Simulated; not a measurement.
# OI6, PBE: a self-consistent calculation at fixed positions

Program: an electronic-structure code (development build), plane waves with its own PAW datasets. The cell is a known structure type with other elements put in, then strained and with its atoms displaced. It was generated, and needn't be a real material.

## Input

Lengths are in Å, energies in eV and positions fractional. Keys for the starting density, mixing and convergence are left out.

```yaml
crystal:
  lattice:
    - [6.438741, -0.166951, -0.036955]
    - [-0.166951, 6.661057, 0.081269]
    - [-0.036955, 0.081269, 6.288707]
  atoms:
    - { symbol: O, position: [0.989212, 0.967279, 0.968143] }
    - { symbol: I, position: [0.226643, 0.513136, 0.513895] }
    - { symbol: I, position: [0.5068, 0.161695, 0.490629] }
    - { symbol: I, position: [0.818294, 0.503143, 0.492792] }
    - { symbol: I, position: [0.499481, 0.770039, 0.476597] }
    - { symbol: I, position: [0.489836, 0.504592, 0.199031] }
    - { symbol: I, position: [0.514506, 0.465372, 0.787231] }
kpoints:
  mp_grid: { grid: [3, 3, 3], shift: [0.0, 0.0, 0.5] }
magnetization:
  spin_polarized: false
scf:
  occupations: { method: fermi_dirac }
  lower_state_search: "off"
hamiltonian:
  pseudopotentials: { kind: paw }
  xc: pbe
basis:
  ecutwfc: 420
```

## Result

- Free energy: -45621.8990 eV per cell, -6517.4141 eV per atom (its zero depends on the PAW datasets)
- Energy extrapolated to zero smearing: -45621.6670 eV per cell
- Valence electrons: 108
- k-points at the start of the run: 14
- Spin: not polarised

Electrons near each atom are the smooth valence density's integral over a sphere (radii in Å: O 0.95, I 1.40). The spheres may overlap, only waves up to 11 Å⁻¹ are summed, and the values aren't ionic charges.

| Atom | Electrons |
|---|---|
| O 1 | 5.20 |
| I 2 | 15.62 |
| I 3 | 15.32 |
| I 4 | 15.39 |
| I 5 | 15.64 |
| I 6 | 15.49 |
| I 7 | 15.47 |

Long-wave Fourier components of the smooth valence density, as its integral over the cell times exp(-iG·r), in electrons:

| h k l | d, Å | Re | Im |
|---|---|---|---|
| 0 1 0 | 6.653 | -43.7 | 2.00 |
| 1 0 0 | 6.432 | -45.0 | 0.25 |
| 0 0 1 | 6.287 | -44.9 | -0.90 |
| 1 -1 0 | 4.746 | 13.9 | -0.76 |
| 0 1 1 | 4.627 | 19.9 | -2.62 |
| 1 0 -1 | 4.520 | 17.2 | -2.60 |
| 0 1 -1 | 4.514 | 11.7 | -2.29 |
| 1 1 0 | 4.511 | 16.8 | 3.27 |
| 1 0 1 | 4.472 | 16.5 | 4.19 |
| 1 -1 -1 | 3.835 | 22.7 | -4.97 |
| 1 -1 1 | 3.742 | 31.0 | -2.15 |
| 1 1 1 | 3.682 | 20.1 | 3.83 |
| 1 1 -1 | 3.649 | 27.8 | 0.15 |
| 0 2 0 | 3.326 | 31.4 | -3.64 |

This state isn't known to be the ground state.
